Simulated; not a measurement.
# Sb8K4, r2SCAN: a self-consistent calculation at fixed positions

Program: an electronic-structure code (development build), plane waves with its own PAW datasets. The cell is a known structure type with other elements put in, then strained and with its atoms displaced. It was generated, and needn't be a real material.

## Input

Lengths are in Å, energies in eV and positions fractional. Keys for the starting density, mixing and convergence are left out.

```yaml
crystal:
  lattice:
    - [6.5892, 0.006187, -0.001295]
    - [-3.289242, 5.690096, 0.010899]
    - [-0.002092, 0.019124, 10.63781]
  atoms:
    - { symbol: Sb, position: [0.837964, 0.66789, 0.266308] }
    - { symbol: Sb, position: [0.145744, 0.824714, 0.752221] }
    - { symbol: Sb, position: [0.312323, 0.141005, 0.224917] }
    - { symbol: Sb, position: [0.142194, 0.30012, 0.756607] }
    - { symbol: Sb, position: [0.905858, 0.200568, 0.276878] }
    - { symbol: Sb, position: [0.677205, 0.840787, 0.75184] }
    - { symbol: K, position: [0.352801, 0.670945, 0.0832] }
    - { symbol: K, position: [0.692463, 0.350927, 0.588968] }
    - { symbol: K, position: [0.278814, 0.688485, 0.449872] }
    - { symbol: K, position: [0.655007, 0.295234, 0.951362] }
    - { symbol: Sb, position: [0.007217, 0.998162, 0.003217] }
    - { symbol: Sb, position: [0.999296, 0.039161, 0.511355] }
kpoints:
  mp_grid: { grid: [3, 3, 2], shift: [0.0, 0.0, 0.5] }
magnetization:
  spin_polarized: false
scf:
  occupations: { method: fermi_dirac, width: 0.0674 }
  lower_state_search: "off"
hamiltonian:
  pseudopotentials: { kind: paw }
  xc: r2scan
basis:
  ecutwfc: 500
```

## Result

- Free energy: -58165.0646 eV per cell, -4847.0887 eV per atom (its zero depends on the PAW datasets)
- Energy extrapolated to zero smearing: -58165.0021 eV per cell
- Valence electrons: 156
- k-points at the start of the run: 9
- Spin: not polarised

Electrons near each atom are the smooth valence density's integral over a sphere (radii in Å: Sb 1.40, K 1.40). The spheres may overlap, only waves up to 11 Å⁻¹ are summed, and the values aren't ionic charges.

| Atom | Electrons |
|---|---|
| Sb 1 | 12.98 |
| Sb 2 | 13.00 |
| Sb 3 | 13.04 |
| Sb 4 | 13.03 |
| Sb 5 | 13.05 |
| Sb 6 | 13.00 |
| K 7 | 7.83 |
| K 8 | 7.84 |
| K 9 | 7.84 |
| K 10 | 7.83 |
| Sb 11 | 13.03 |
| Sb 12 | 13.07 |

Long-wave Fourier components of the smooth valence density, as its integral over the cell times exp(-iG·r), in electrons:

| h k l | d, Å | Re | Im |
|---|---|---|---|
| 0 0 1 | 10.638 | -0.45 | 1.33 |
| 1 0 0 | 5.708 | 35.4 | -3.05 |
| 1 -1 0 | 5.698 | 23.7 | 1.11 |
| 0 1 0 | 5.693 | 26.6 | -3.53 |
| 0 0 2 | 5.319 | -29.6 | -2.12 |
| 1 0 1 | 5.033 | -2.79 | -4.70 |
| 1 -1 -1 | 5.028 | 14.0 | -4.01 |
| 0 1 1 | 5.027 | -6.56 | 3.11 |
| 1 0 -1 | 5.026 | -10.7 | -1.79 |
| 1 -1 1 | 5.019 | -6.83 | -4.06 |
| 0 1 -1 | 5.012 | 12.2 | -3.50 |
| 1 0 2 | 3.894 | -8.04 | 7.46 |
| 0 1 2 | 3.894 | 2.36 | -2.72 |
| 1 -1 -2 | 3.892 | 1.03 | 4.38 |

This state isn't known to be the ground state.
